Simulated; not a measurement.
# NdPd3, PBE: a self-consistent calculation at fixed positions

Program: an electronic-structure code (development build), plane waves with its own PAW datasets. The cell is strained, with displaced atoms. It was generated, and needn't be a real material.

## Input

Lengths are in Å, energies in eV and positions fractional. Keys for the starting density, mixing and convergence are left out.

```yaml
crystal:
  lattice:
    - [4.048211, -0.036907, 0.052507]
    - [-0.036907, 3.992385, 0.03394]
    - [0.052507, 0.03394, 4.095907]
  atoms:
    - { symbol: Nd, position: [0.017813, 0.992494, 0.017892], spin: 3.0 }
    - { symbol: Pd, position: [0.993697, 0.515293, 0.497403], spin: 1.0 }
    - { symbol: Pd, position: [0.568529, 0.026481, 0.489847], spin: 1.0 }
    - { symbol: Pd, position: [0.525584, 0.509193, 0.999577], spin: 1.0 }
kpoints:
  mp_grid: { grid: [5, 5, 5], shift: [0.0, 0.0, 0.5] }
magnetization:
  spin_polarized: true
scf:
  occupations: { method: gaussian, width: 0.193 }
hamiltonian:
  pseudopotentials: { kind: paw }
  xc: pbe
basis:
  ecutwfc: 420
```

## Result

- Free energy: -28251.8086 eV per cell, -7062.9522 eV per atom (its zero depends on the PAW datasets)
- Energy extrapolated to zero smearing: -28251.7897 eV per cell
- Valence electrons: 68
- k-points at the start of the run: 63
- Spin: collinear
- Total spin moment of the cell: about 3.0 μB

Electrons near each atom are the smooth valence density's integral over a sphere (radii in Å: Nd 1.40, Pd 1.40). The spheres may overlap, only waves up to 11 Å⁻¹ are summed, and the values aren't ionic charges. The spin moments are the program's own, from other spheres that don't overlap.

| Atom | Electrons | Spin moment, μB |
|---|---|---|
| Nd 1 | 11.88 | 2.90 |
| Pd 2 | 17.49 | -0.04 |
| Pd 3 | 17.50 | -0.04 |
| Pd 4 | 17.46 | -0.03 |

Long-wave Fourier components of the smooth valence density, as its integral over the cell times exp(-iG·r), in electrons:

| h k l | d, Å | Re | Im |
|---|---|---|---|
| 0 0 1 | 4.094 | -5.17 | -2.12 |
| 1 0 0 | 4.047 | -3.73 | 7.69 |
| 0 1 0 | 3.991 | -5.25 | 0.26 |
| 1 0 1 | 2.916 | -5.82 | -4.34 |
| 0 1 1 | 2.883 | -5.03 | 0.46 |
| 1 -1 0 | 2.869 | -4.67 | -0.70 |
| 1 0 -1 | 2.841 | -6.23 | -3.72 |
| 0 1 -1 | 2.834 | -4.87 | 2.94 |
| 1 1 0 | 2.816 | -3.35 | 4.08 |
| 1 -1 1 | 2.356 | 31.6 | -2.57 |
| 1 1 1 | 2.353 | 30.5 | -7.81 |
| 1 -1 -1 | 2.343 | 31.2 | -3.05 |
| 1 1 -1 | 2.288 | 28.7 | -7.87 |
| 0 0 2 | 2.047 | 26.1 | 0.54 |

This state isn't known to be the ground state. An open f shell has many self-consistent states, and a run often ends in a higher one.
